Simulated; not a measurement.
# HoFe3Si, HSE06: a self-consistent calculation at fixed positions

Program: an electronic-structure code (development build), plane waves with its own PAW datasets. The cell is a known structure type with other elements put in, at an estimated volume. It was generated, and needn't be a real material.

## Input

Lengths are in Å, energies in eV and positions fractional. Keys for the starting density, mixing and convergence are left out.

```yaml
crystal:
  lattice:
    - [4.27773011, 0.0, 0.0]
    - [0.0, 4.27773011, 0.0]
    - [0.0, 0.0, 4.27773011]
  atoms:
    - { symbol: Ho, position: [0.0, 0.0, 0.0], spin: 4.0 }
    - { symbol: Fe, position: [0.0, 0.5, 0.5], spin: -4.0 }
    - { symbol: Fe, position: [0.5, 0.0, 0.5], spin: 4.0 }
    - { symbol: Fe, position: [0.5, 0.5, 0.0], spin: -4.0 }
    - { symbol: Si, position: [0.5, 0.5, 0.5] }
kpoints:
  mp_grid: { grid: [4, 4, 4], shift: [0, 0, 0] }
magnetization:
  spin_polarized: true
scf:
  occupations: { method: fermi_dirac }
hamiltonian:
  pseudopotentials: { kind: paw }
  xc: hse06
basis:
  ecutwfc: 420
```

## Result

- Free energy: -25392.2751 eV per cell, -5078.4550 eV per atom (its zero depends on the PAW datasets)
- Energy extrapolated to zero smearing: -25392.2570 eV per cell
- Valence electrons: 73
- k-points at the start of the run: 18
- Spin: collinear
- Total spin moment of the cell: about 1.2 μB

Electrons near each atom are the smooth valence density's integral over a sphere (radii in Å: Ho 1.40, Fe 1.40, Si 1.40). The spheres may overlap, only waves up to 11 Å⁻¹ are summed, and the values aren't ionic charges. The spin moments are the program's own, from other spheres that don't overlap.

| Atom | Electrons | Spin moment, μB |
|---|---|---|
| Ho 1 | 18.76 | 4.11 |
| Fe 2 | 15.79 | -2.88 |
| Fe 3 | 15.90 | 2.28 |
| Fe 4 | 15.90 | -2.38 |
| Si 5 | 4.93 | 0.02 |

Long-wave Fourier components of the smooth valence density, as its integral over the cell times exp(-iG·r), in electrons:

| h k l | d, Å | Re | Im |
|---|---|---|---|
| 0 0 1 | 4.278 | 0.76 | 0.00 |
| 0 1 0 | 4.278 | 0.76 | 0.00 |
| 1 0 0 | 4.278 | 0.56 | 0.00 |
| 0 1 1 | 3.025 | 3.04 | 0.00 |
| 0 1 -1 | 3.025 | 3.04 | 0.00 |
| 1 0 1 | 3.025 | 3.16 | 0.00 |
| 1 0 -1 | 3.025 | 3.16 | 0.00 |
| 1 1 0 | 3.025 | 3.18 | 0.00 |
| 1 -1 0 | 3.025 | 3.18 | 0.00 |
| 1 1 1 | 2.470 | 41.0 | 0.00 |
| 1 1 -1 | 2.470 | 41.0 | 0.00 |
| 1 -1 1 | 2.470 | 41.0 | 0.00 |
| 1 -1 -1 | 2.470 | 41.0 | 0.00 |
| 0 0 2 | 2.139 | 37.0 | 0.00 |

This state isn't known to be the ground state. A hybrid can settle in a wrong state on a partly filled d or f shell, so these values are doubtful.
